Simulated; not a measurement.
# Mo2Ta2N2, a composed functional: a self-consistent calculation at fixed positions

Program: an electronic-structure code (development build), plane waves with its own PAW datasets. The cell is strained, with displaced atoms. It was generated, and needn't be a real material.

## Input

Lengths are in Å, energies in eV and positions fractional. Keys for the starting density, mixing and convergence are left out.

```yaml
crystal:
  lattice:
    - [3.237769, 0.046441, -0.004394]
    - [0.046441, 3.055559, 0.010897]
    - [-0.011124, 0.027587, 8.075984]
  atoms:
    - { symbol: Mo, position: [0.925437, 0.52598, 0.898065], spin: 2.0 }
    - { symbol: Mo, position: [0.538463, 0.088846, 0.094087], spin: 2.0 }
    - { symbol: Ta, position: [0.940706, 0.536694, 0.3364], spin: 0.0 }
    - { symbol: Ta, position: [0.437994, 0.990766, 0.673504], spin: 0.0 }
    - { symbol: "N", position: [0.983078, 0.483858, 0.585323], spin: 0.0 }
    - { symbol: "N", position: [0.441837, 0.98205, 0.356179], spin: 0.0 }
kpoints:
  mp_grid: { grid: [6, 6, 3], shift: [0, 0, 0] }
magnetization:
  spin_polarized: true
scf:
  occupations: { method: fermi_dirac }
hamiltonian:
  pseudopotentials: { kind: paw }
  xc: { exchange: pbe, correlation: pbe, exx: { coeff: 0.199 } }
total_charge: 2
basis:
  ecutwfc: 420
```

## Result

- Free energy: -30583.6241 eV per cell, -5097.2707 eV per atom (its zero depends on the PAW datasets)
- Energy extrapolated to zero smearing: -30583.6077 eV per cell
- Valence electrons: 62
- k-points at the start of the run: 56
- Spin: collinear
- Total spin moment of the cell: about 0.1 μB

Electrons near each atom are the smooth valence density's integral over a sphere (radii in Å: Mo 1.40, Ta 1.40, N 1.02). The spheres may overlap, only waves up to 11 Å⁻¹ are summed, and the values aren't ionic charges. The spin moments are the program's own, from other spheres that don't overlap.

| Atom | Electrons | Spin moment, μB |
|---|---|---|
| Mo 1 | 12.55 | 0.00 |
| Mo 2 | 12.61 | 0.03 |
| Ta 3 | 11.17 | 0.01 |
| Ta 4 | 10.81 | 0.00 |
| N 5 | 4.88 | 0.01 |
| N 6 | 4.94 | 0.00 |

Long-wave Fourier components of the smooth valence density, as its integral over the cell times exp(-iG·r), in electrons:

| h k l | d, Å | Re | Im |
|---|---|---|---|
| 0 0 1 | 8.076 | 2.50 | -0.43 |
| 0 0 2 | 4.038 | -1.29 | 1.30 |
| 1 0 0 | 3.237 | -0.35 | 4.75 |
| 0 1 0 | 3.054 | -0.93 | -0.92 |
| 1 0 -1 | 3.007 | -4.08 | 2.81 |
| 1 0 1 | 3.001 | 0.04 | 6.66 |
| 0 1 1 | 2.864 | -1.07 | -4.51 |
| 0 1 -1 | 2.850 | 1.91 | -1.67 |
| 0 0 3 | 2.692 | 10.2 | 0.41 |
| 1 0 -2 | 2.529 | 5.10 | -11.7 |
| 1 0 2 | 2.522 | -1.44 | 15.7 |
| 0 1 2 | 2.444 | -7.52 | -15.1 |
| 0 1 -2 | 2.428 | 2.80 | 11.3 |
| 1 1 0 | 2.255 | -21.4 | -1.94 |

This state isn't known to be the ground state.
